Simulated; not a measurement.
# Ta, PBE: a self-consistent calculation at fixed positions

Program: an electronic-structure code (development build), plane waves with its own PAW datasets. The system is an isolated atom, molecule or cluster in a periodic box.

## Input

Lengths are in Å, energies in eV and positions fractional. Keys for the starting density, mixing and convergence are left out.

```yaml
crystal:
  lattice:
    - [10.634022, 0.0, 0.0]
    - [0.0, 10.634022, 0.0]
    - [0.0, 0.0, 10.634022]
  atoms:
    - { symbol: Ta, position: [0.5, 0.5, 0.5], spin: 3.0 }
kpoints:
  mp_grid: { grid: [1, 1, 1], shift: [0.0, 0.0, 0.0] }
magnetization:
  spin_polarized: true
scf:
  occupations: { method: fermi_dirac, width: 0.0944 }
hamiltonian:
  pseudopotentials: { kind: paw }
  xc: pbe
basis:
  ecutwfc: 420
```

## Result

- Free energy: -9924.1408 eV per cell, -9924.1408 eV per atom (its zero depends on the PAW datasets)
- Energy extrapolated to zero smearing: -9924.0934 eV per cell
- Valence electrons: 13
- k-points at the start of the run: 1 (the crystal's symmetry wasn't imposed)
- Spin: collinear
- Total spin moment of the cell: about 3.0 μB

Electrons near each atom are the smooth valence density's integral over a sphere (radii in Å: Ta 1.40). The spheres may overlap, only waves up to 11 Å⁻¹ are summed, and the values aren't ionic charges. The spin moments are the program's own, from other spheres that don't overlap.

| Atom | Electrons | Spin moment, μB |
|---|---|---|
| Ta 1 | 10.73 | 3.00 |

Long-wave Fourier components of the smooth valence density, as its integral over the cell times exp(-iG·r), in electrons:

| h k l | d, Å | Re | Im |
|---|---|---|---|
| 0 0 1 | 10.634 | -12.1 | 0.00 |
| 0 1 0 | 10.634 | -12.1 | 0.00 |
| 1 0 0 | 10.634 | -12.1 | 0.00 |
| 0 1 1 | 7.519 | 11.3 | 0.00 |
| 0 1 -1 | 7.519 | 11.3 | 0.00 |
| 1 0 1 | 7.519 | 11.3 | 0.00 |
| 1 0 -1 | 7.519 | 11.3 | 0.00 |
| 1 1 0 | 7.519 | 11.3 | 0.00 |
| 1 -1 0 | 7.519 | 11.3 | 0.00 |
| 1 1 1 | 6.140 | -10.7 | 0.00 |
| 1 1 -1 | 6.140 | -10.6 | 0.00 |
| 1 -1 1 | 6.140 | -10.6 | 0.00 |
| 1 -1 -1 | 6.140 | -10.6 | 0.00 |
| 0 0 2 | 5.317 | 10.0 | 0.00 |

This state isn't known to be the ground state.
